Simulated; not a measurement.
# Br6Rh2, a composed functional: a self-consistent calculation at fixed positions

Program: an electronic-structure code (development build), plane waves with its own PAW datasets. The cell is a known structure type with other elements put in, at an estimated volume. It was generated, and needn't be a real material.

## Input

Lengths are in Å, energies in eV and positions fractional. Keys for the starting density, mixing and convergence are left out.

```yaml
crystal:
  lattice:
    - [3.123908, 5.407774, 0.0]
    - [3.123908, -5.407774, 0.0]
    - [2.082329, 0.0, -5.979622]
  atoms:
    - { symbol: Br, position: [0.226, 0.226, 0.781] }
    - { symbol: Br, position: [0.774, 0.774, 0.219] }
    - { symbol: Br, position: [0.425, 0.075, 0.219] }
    - { symbol: Br, position: [0.925, 0.575, 0.781] }
    - { symbol: Br, position: [0.575, 0.925, 0.781] }
    - { symbol: Br, position: [0.075, 0.425, 0.219] }
    - { symbol: Rh, position: [0.167, 0.833, 0.0] }
    - { symbol: Rh, position: [0.833, 0.167, 0.0] }
kpoints:
  mp_grid: { grid: [4, 4, 3], shift: [0.5, 0.5, 0.0] }
magnetization:
  spin_polarized: false
scf:
  occupations: { method: fermi_dirac, width: 0.0165 }
  lower_state_search: "off"
hamiltonian:
  pseudopotentials: { kind: paw }
  xc: { exchange: rpw86, correlation: pbe }
basis:
  ecutwfc: 420
```

## Result

- Free energy: -29802.5221 eV per cell, -3725.3153 eV per atom (its zero depends on the PAW datasets)
- Energy extrapolated to zero smearing: -29802.5221 eV per cell
- Valence electrons: 76
- k-points at the start of the run: 16
- Spin: not polarised

Electrons near each atom are the smooth valence density's integral over a sphere (radii in Å: Br 1.40, Rh 1.40). The spheres may overlap, only waves up to 11 Å⁻¹ are summed, and the values aren't ionic charges.

| Atom | Electrons |
|---|---|
| Br 1 | 6.18 |
| Br 2 | 6.18 |
| Br 3 | 6.20 |
| Br 4 | 6.20 |
| Br 5 | 6.20 |
| Br 6 | 6.20 |
| Rh 7 | 16.56 |
| Rh 8 | 16.56 |

Long-wave Fourier components of the smooth valence density, as its integral over the cell times exp(-iG·r), in electrons:

| h k l | d, Å | Re | Im |
|---|---|---|---|
| 0 0 1 | 5.980 | 36.2 | 0.00 |
| 1 -1 0 | 5.408 | -16.4 | 0.00 |
| 0 1 0 | 5.180 | 15.7 | 0.00 |
| 1 0 0 | 5.180 | 15.7 | 0.00 |
| 0 1 1 | 4.633 | 14.6 | 0.00 |
| 1 0 1 | 4.633 | 14.6 | 0.00 |
| 1 -1 1 | 4.011 | -13.1 | 0.00 |
| 1 -1 -1 | 4.011 | -13.1 | 0.00 |
| 0 1 -1 | 3.453 | 11.3 | 0.00 |
| 1 0 -1 | 3.453 | 11.3 | 0.00 |
| 1 1 1 | 3.078 | 20.2 | 0.00 |
| 1 -2 0 | 3.076 | -20.9 | 0.00 |
| 2 -1 0 | 3.076 | -20.9 | 0.00 |
| 0 1 2 | 2.990 | 9.91 | 0.00 |

This state isn't known to be the ground state.
